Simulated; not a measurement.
# Al2IrHo, PBE: a self-consistent calculation at fixed positions

Program: an electronic-structure code (development build), plane waves with its own PAW datasets. The cell is a known structure type with other elements put in, then strained and with its atoms displaced. It was generated, and needn't be a real material.

## Input

Lengths are in Å, energies in eV and positions fractional. Keys for the starting density, mixing and convergence are left out.

```yaml
crystal:
  lattice:
    - [-0.069497, 3.266223, 3.252227]
    - [3.174021, 0.034951, 3.147779]
    - [3.288116, 3.275869, -0.079144]
  atoms:
    - { symbol: Al, position: [0.24455, 0.263414, 0.284698] }
    - { symbol: Al, position: [0.730293, 0.696262, 0.74173] }
    - { symbol: Ir, position: [0.007089, 0.005367, 0.028342] }
    - { symbol: Ho, position: [0.506076, 0.510119, 0.503817] }
kpoints:
  mp_grid: { grid: [5, 5, 5], shift: [0.0, 0.0, 0.5] }
magnetization:
  spin_polarized: false
scf:
  occupations: { method: fermi_dirac }
  lower_state_search: "off"
hamiltonian:
  pseudopotentials: { kind: paw }
  xc: pbe
basis:
  ecutwfc: 420
```

## Result

- Free energy: -24328.7728 eV per cell, -6082.1932 eV per atom (its zero depends on the PAW datasets)
- Energy extrapolated to zero smearing: -24328.4350 eV per cell
- Valence electrons: 44
- k-points at the start of the run: 63
- Spin: not polarised

Electrons near each atom are the smooth valence density's integral over a sphere (radii in Å: Al 1.40, Ir 1.40, Ho 1.40). The spheres may overlap, only waves up to 11 Å⁻¹ are summed, and the values aren't ionic charges.

| Atom | Electrons |
|---|---|
| Al 1 | 2.26 |
| Al 2 | 2.36 |
| Ir 3 | 15.91 |
| Ho 4 | 19.28 |

Long-wave Fourier components of the smooth valence density, as its integral over the cell times exp(-iG·r), in electrons:

| h k l | d, Å | Re | Im |
|---|---|---|---|
| 0 0 1 | 3.833 | -4.01 | -1.76 |
| 1 0 0 | 3.818 | -3.62 | 0.06 |
| 1 1 1 | 3.711 | -3.01 | -0.97 |
| 0 1 0 | 3.658 | -3.92 | 0.53 |
| 0 1 1 | 3.262 | 23.5 | -3.62 |
| 1 0 1 | 3.253 | 23.4 | -3.28 |
| 1 1 0 | 3.236 | 23.6 | -2.62 |
| 1 0 -1 | 2.365 | 18.6 | 0.85 |
| 1 1 2 | 2.320 | 17.3 | -4.66 |
| 2 1 1 | 2.304 | 17.5 | -3.87 |
| 1 -1 0 | 2.287 | 17.8 | 0.20 |
| 0 1 -1 | 2.285 | 17.7 | 0.58 |
| 1 2 1 | 2.235 | 16.7 | -3.94 |
| 0 1 2 | 2.002 | -4.29 | -1.05 |

This state isn't known to be the ground state.
